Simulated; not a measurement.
# Al4K4O8, LDA: a self-consistent calculation at fixed positions

Program: an electronic-structure code (development build), plane waves with its own PAW datasets. The cell is a slab in vacuum. It was generated, and needn't be a real material.

## Input

Lengths are in Å, energies in eV and positions fractional. Keys for the starting density, mixing and convergence are left out.

```yaml
crystal:
  lattice:
    - [5.408875, 0.0, 0.0]
    - [2.54513, -4.677874, 0.0]
    - [0.0, 0.0, 25.44673381]
  atoms:
    - { symbol: Al, position: [0.131092, 0.147887, 0.33403108] }
    - { symbol: Al, position: [0.463016, 0.499921, 0.51228827] }
    - { symbol: Al, position: [0.115941, 0.160152, 0.46570419] }
    - { symbol: Al, position: [0.434542, 0.514893, 0.64219356] }
    - { symbol: K, position: [0.475186, 0.490509, 0.37943886] }
    - { symbol: K, position: [0.786136, 0.83189, 0.5527445] }
    - { symbol: K, position: [0.798918, 0.828492, 0.42246258] }
    - { symbol: K, position: [0.109255, 0.175539, 0.59609243] }
    - { symbol: O, position: [0.273947, 0.33163, 0.49122791] }
    - { symbol: O, position: [0.605685, 0.674876, 0.66547549] }
    - { symbol: O, position: [0.790589, 0.328695, 0.48645157] }
    - { symbol: O, position: [0.105712, 0.668377, 0.66596892] }
    - { symbol: O, position: [0.282843, 0.835849, 0.4875792] }
    - { symbol: O, position: [0.591697, 0.166198, 0.66429694] }
    - { symbol: O, position: [0.126366, 0.158034, 0.40154973] }
    - { symbol: O, position: [0.438865, 0.499629, 0.5760998] }
kpoints:
  mp_grid: { grid: [4, 4, 1], shift: [0.0, 0.5, 0.0] }
magnetization:
  spin_polarized: false
scf:
  occupations: { method: fermi_dirac }
  lower_state_search: "off"
hamiltonian:
  pseudopotentials: { kind: paw }
  xc: lda
efield:
  axis: 3
  dipole_correction: true
basis:
  ecutwfc: 420
```

## Result

- Free energy: -12481.8950 eV per cell, -780.1184 eV per atom (its zero depends on the PAW datasets)
- Energy extrapolated to zero smearing: -12481.7373 eV per cell
- Valence electrons: 96
- k-points at the start of the run: 8
- Spin: not polarised

Electrons near each atom are the smooth valence density's integral over a sphere (radii in Å: Al 1.40, K 1.40, O 0.95). The spheres may overlap, only waves up to 11 Å⁻¹ are summed, and the values aren't ionic charges.

| Atom | Electrons |
|---|---|
| Al 1 | 2.52 |
| Al 2 | 5.56 |
| Al 3 | 6.44 |
| Al 4 | 5.62 |
| K 5 | 7.84 |
| K 6 | 7.81 |
| K 7 | 7.83 |
| K 8 | 7.81 |
| O 9 | 5.85 |
| O 10 | 5.45 |
| O 11 | 5.88 |
| O 12 | 5.43 |
| O 13 | 5.88 |
| O 14 | 5.39 |
| O 15 | 5.84 |
| O 16 | 5.87 |

Long-wave Fourier components of the smooth valence density, as its integral over the cell times exp(-iG·r), in electrons:

| h k l | d, Å | Re | Im |
|---|---|---|---|
| 0 0 1 | 25.447 | -76.2 | 10.6 |
| 0 0 2 | 12.723 | 32.5 | -9.44 |
| 0 0 3 | 8.482 | 3.24 | -2.69 |
| 0 0 4 | 6.362 | -12.4 | 13.1 |
| 0 0 5 | 5.089 | 1.95 | -10.4 |
| 1 0 0 | 4.751 | -4.83 | -3.84 |
| 0 1 0 | 4.678 | -5.72 | -1.50 |
| 1 0 1 | 4.670 | 0.03 | 0.06 |
| 1 0 -1 | 4.670 | 4.49 | 7.18 |
| 1 1 0 | 4.613 | 5.26 | 0.29 |
| 0 1 1 | 4.601 | -0.87 | 0.02 |
| 0 1 -1 | 4.601 | 8.19 | 4.74 |
| 1 1 1 | 4.539 | -9.32 | 0.33 |
| 1 1 -1 | 4.539 | 1.66 | 1.79 |

This state isn't known to be the ground state.
